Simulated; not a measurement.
# Ga12, a composed functional: a self-consistent calculation at fixed positions

Program: an electronic-structure code (development build), plane waves with its own PAW datasets. The cell is a known structure type with other elements put in, at an estimated volume. It was generated, and needn't be a real material.

## Input

Lengths are in Å, energies in eV and positions fractional. Keys for the starting density, mixing and convergence are left out.

```yaml
crystal:
  lattice:
    - [6.960482, 0.0, 0.0]
    - [-3.480241, 6.027959, 0.0]
    - [0.0, -4.018635, 5.935212]
  atoms:
    - { symbol: Ga, position: [0.01019, 0.6638, 0.67399] }
    - { symbol: Ga, position: [0.01019, 0.02038, 0.67399] }
    - { symbol: Ga, position: [0.65361, 0.6638, 0.67399] }
    - { symbol: Ga, position: [0.98981, 0.3362, 0.32601] }
    - { symbol: Ga, position: [0.34639, 0.3362, 0.32601] }
    - { symbol: Ga, position: [0.98981, 0.97962, 0.32601] }
    - { symbol: Ga, position: [0.22118, 0.85178, 0.07296] }
    - { symbol: Ga, position: [0.22118, 0.44236, 0.07296] }
    - { symbol: Ga, position: [0.6306, 0.85178, 0.07296] }
    - { symbol: Ga, position: [0.77882, 0.14822, 0.92704] }
    - { symbol: Ga, position: [0.3694, 0.14822, 0.92704] }
    - { symbol: Ga, position: [0.77882, 0.55764, 0.92704] }
kpoints:
  mp_grid: { grid: [3, 4, 3], shift: [0.5, 0.0, 0.5] }
magnetization:
  spin_polarized: false
scf:
  occupations: { method: fermi_dirac }
  lower_state_search: "off"
hamiltonian:
  pseudopotentials: { kind: paw }
  xc: { exchange: r2scan, correlation: pbesol }
basis:
  ecutwfc: 500
```

## Result

- Free energy: -45543.5462 eV per cell, -3795.2955 eV per atom (its zero depends on the PAW datasets)
- Energy extrapolated to zero smearing: -45543.5213 eV per cell
- Valence electrons: 156
- k-points at the start of the run: 19
- Spin: not polarised

Electrons near each atom are the smooth valence density's integral over a sphere (radii in Å: Ga 1.40). The spheres may overlap, only waves up to 11 Å⁻¹ are summed, and the values aren't ionic charges.

| Atom | Electrons |
|---|---|
| Ga 1 | 12.37 |
| Ga 2 | 12.37 |
| Ga 3 | 12.37 |
| Ga 4 | 12.37 |
| Ga 5 | 12.37 |
| Ga 6 | 12.37 |
| Ga 7 | 12.18 |
| Ga 8 | 12.18 |
| Ga 9 | 12.18 |
| Ga 10 | 12.18 |
| Ga 11 | 12.18 |
| Ga 12 | 12.18 |

Long-wave Fourier components of the smooth valence density, as its integral over the cell times exp(-iG·r), in electrons:

| h k l | d, Å | Re | Im |
|---|---|---|---|
| 0 0 1 | 5.935 | 30.3 | 0.00 |
| 0 1 -1 | 5.710 | 25.6 | 0.00 |
| 1 0 0 | 5.710 | 25.6 | 0.00 |
| 1 -1 0 | 5.710 | 25.6 | 0.00 |
| 0 1 0 | 4.991 | 4.83 | 0.00 |
| 1 0 -1 | 4.991 | 4.84 | 0.00 |
| 1 -1 1 | 4.991 | 4.84 | 0.00 |
| 0 1 -2 | 3.581 | -41.8 | 0.00 |
| 1 0 1 | 3.581 | -41.8 | 0.00 |
| 1 -1 -1 | 3.581 | -41.8 | 0.00 |
| 1 1 -1 | 3.480 | -18.3 | 0.00 |
| 1 -2 1 | 3.480 | -18.3 | 0.00 |
| 2 -1 0 | 3.480 | -18.3 | 0.00 |
| 0 1 1 | 3.066 | -11.3 | 0.00 |

This state isn't known to be the ground state.
